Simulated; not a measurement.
# As2K6, a composed functional: a self-consistent calculation at fixed positions

Program: an electronic-structure code (development build), plane waves with its own PAW datasets. The cell is a known structure type with other elements put in, at an estimated volume. It was generated, and needn't be a real material.

## Input

Lengths are in Å, energies in eV and positions fractional. Keys for the starting density, mixing and convergence are left out.

```yaml
crystal:
  lattice:
    - [2.837063, 4.913936, 0.0]
    - [-2.837063, 4.913936, 0.0]
    - [0.0, 0.0, 10.0202]
  atoms:
    - { symbol: As, position: [0.3333, 0.3334, 0.25] }
    - { symbol: As, position: [0.6666, 0.6667, 0.75] }
    - { symbol: K, position: [0.3333, 0.3334, 0.5833] }
    - { symbol: K, position: [0.6666, 0.6667, 0.0833] }
    - { symbol: K, position: [0.3333, 0.3334, 0.9167] }
    - { symbol: K, position: [0.6667, 0.6667, 0.4167] }
    - { symbol: K, position: [0.0, 0.0, 0.25] }
    - { symbol: K, position: [0.0, 0.0, 0.75] }
kpoints:
  mp_grid: { grid: [4, 4, 2], shift: [0.0, 0.0, 0.0] }
magnetization:
  spin_polarized: false
scf:
  occupations: { method: gaussian, width: 0.2148 }
  lower_state_search: "off"
hamiltonian:
  pseudopotentials: { kind: paw }
  xc: { exchange: r2scan, correlation: pbe }
basis:
  ecutwfc: 500
```

## Result

- Free energy: -18987.2805 eV per cell, -2373.4101 eV per atom (its zero depends on the PAW datasets)
- Energy extrapolated to zero smearing: -18987.2804 eV per cell
- Valence electrons: 84
- k-points at the start of the run: 20
- Spin: not polarised

Electrons near each atom are the smooth valence density's integral over a sphere (radii in Å: As 1.40, K 1.40). The spheres may overlap, only waves up to 11 Å⁻¹ are summed, and the values aren't ionic charges.

| Atom | Electrons |
|---|---|
| As 1 | 13.98 |
| As 2 | 13.98 |
| K 3 | 7.85 |
| K 4 | 7.85 |
| K 5 | 7.85 |
| K 6 | 7.85 |
| K 7 | 7.88 |
| K 8 | 7.88 |

Long-wave Fourier components of the smooth valence density, as its integral over the cell times exp(-iG·r), in electrons:

| h k l | d, Å | Re | Im |
|---|---|---|---|
| 0 0 2 | 5.010 | -26.7 | 0.00 |
| 0 1 0 | 4.914 | -13.3 | 0.01 |
| 1 0 0 | 4.914 | -13.3 | -0.01 |
| 1 1 0 | 4.914 | -13.2 | 0.00 |
| 0 1 1 | 4.412 | -10.5 | 0.00 |
| 0 1 -1 | 4.412 | 10.5 | 0.00 |
| 1 0 1 | 4.412 | -10.5 | -0.01 |
| 1 0 -1 | 4.412 | 10.5 | 0.00 |
| 1 1 1 | 4.412 | 10.5 | 0.00 |
| 1 1 -1 | 4.412 | -10.5 | 0.00 |
| 0 1 2 | 3.508 | -6.12 | 0.00 |
| 0 1 -2 | 3.508 | -6.12 | 0.00 |
| 1 0 2 | 3.508 | -6.12 | 0.01 |
| 1 0 -2 | 3.508 | -6.12 | 0.00 |

This state isn't known to be the ground state.
